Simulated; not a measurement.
# Yb8As6, PBE: a self-consistent calculation at fixed positions

Program: an electronic-structure code (development build), plane waves with its own PAW datasets. The cell is strained, with displaced atoms. It was generated, and needn't be a real material.

## Input

Lengths are in Å, energies in eV and positions fractional. Keys for the starting density, mixing and convergence are left out.

```yaml
crystal:
  lattice:
    - [6.45399, 3.43934, 2.638262]
    - [-6.427661, 3.613504, 2.320751]
    - [0.163995, -7.074401, 2.510651]
  atoms:
    - { symbol: Yb, position: [0.394125, 0.391226, 0.393874] }
    - { symbol: Yb, position: [0.861686, 0.870263, 0.87912] }
    - { symbol: Yb, position: [0.257194, 0.784825, 0.143611] }
    - { symbol: Yb, position: [0.111838, 0.282397, 0.736031] }
    - { symbol: Yb, position: [0.761395, 0.119688, 0.244755] }
    - { symbol: Yb, position: [0.599414, 0.212612, 0.733648] }
    - { symbol: Yb, position: [0.235598, 0.785192, 0.60834] }
    - { symbol: Yb, position: [0.716635, 0.56406, 0.265506] }
    - { symbol: As, position: [0.1103, 0.006449, 0.395334] }
    - { symbol: As, position: [0.40708, 0.152852, 0.037921] }
    - { symbol: As, position: [0.99365, 0.365895, 0.142654] }
    - { symbol: As, position: [0.852477, 0.489397, 0.612794] }
    - { symbol: As, position: [0.529923, 0.637823, 0.919592] }
    - { symbol: As, position: [0.650553, 0.871549, 0.468732] }
kpoints:
  mp_grid: { grid: [3, 3, 3], shift: [0.5, 0.5, 0.5] }
magnetization:
  spin_polarized: false
scf:
  occupations: { method: fermi_dirac }
  lower_state_search: "off"
hamiltonian:
  pseudopotentials: { kind: paw }
  xc: pbe
basis:
  ecutwfc: 420
```

## Result

- Free energy: -139511.8338 eV per cell, -9965.1310 eV per atom (its zero depends on the PAW datasets)
- Energy extrapolated to zero smearing: -139511.4155 eV per cell
- Valence electrons: 282
- k-points at the start of the run: 14
- Spin: not polarised

Electrons near each atom are the smooth valence density's integral over a sphere (radii in Å: Yb 1.40, As 1.40). The spheres may overlap, only waves up to 11 Å⁻¹ are summed, and the values aren't ionic charges.

| Atom | Electrons |
|---|---|
| Yb 1 | 22.10 |
| Yb 2 | 22.07 |
| Yb 3 | 22.01 |
| Yb 4 | 22.07 |
| Yb 5 | 22.19 |
| Yb 6 | 22.05 |
| Yb 7 | 22.06 |
| Yb 8 | 22.25 |
| As 9 | 14.22 |
| As 10 | 14.31 |
| As 11 | 14.20 |
| As 12 | 14.23 |
| As 13 | 14.17 |
| As 14 | 14.21 |

Long-wave Fourier components of the smooth valence density, as the integral over the cell of the density times exp(-iG·r), in electrons:

| h k l | d, Å | Re | Im |
|---|---|---|---|
| 1 -1 0 | 6.433 | -0.64 | -6.09 |
| 1 0 0 | 6.269 | -6.56 | 10.3 |
| 0 1 -1 | 6.266 | 3.73 | -1.64 |
| 1 0 -1 | 6.122 | -6.83 | -2.63 |
| 0 0 1 | 6.115 | -10.9 | -11.3 |
| 0 1 0 | 6.072 | 3.36 | -6.76 |
| 1 -1 1 | 4.564 | -1.43 | 7.32 |
| 1 -1 -1 | 4.311 | 0.26 | 6.70 |
| 1 1 -1 | 4.311 | 7.15 | 22.4 |
| 2 -1 0 | 3.724 | -10.3 | 34.7 |
| 1 -2 1 | 3.712 | 39.6 | -13.1 |
| 2 -1 -1 | 3.622 | 12.6 | -9.82 |
| 1 -2 0 | 3.601 | -24.6 | 11.1 |
| 0 1 -2 | 3.597 | 11.6 | 33.2 |

This state isn't known to be the ground state.
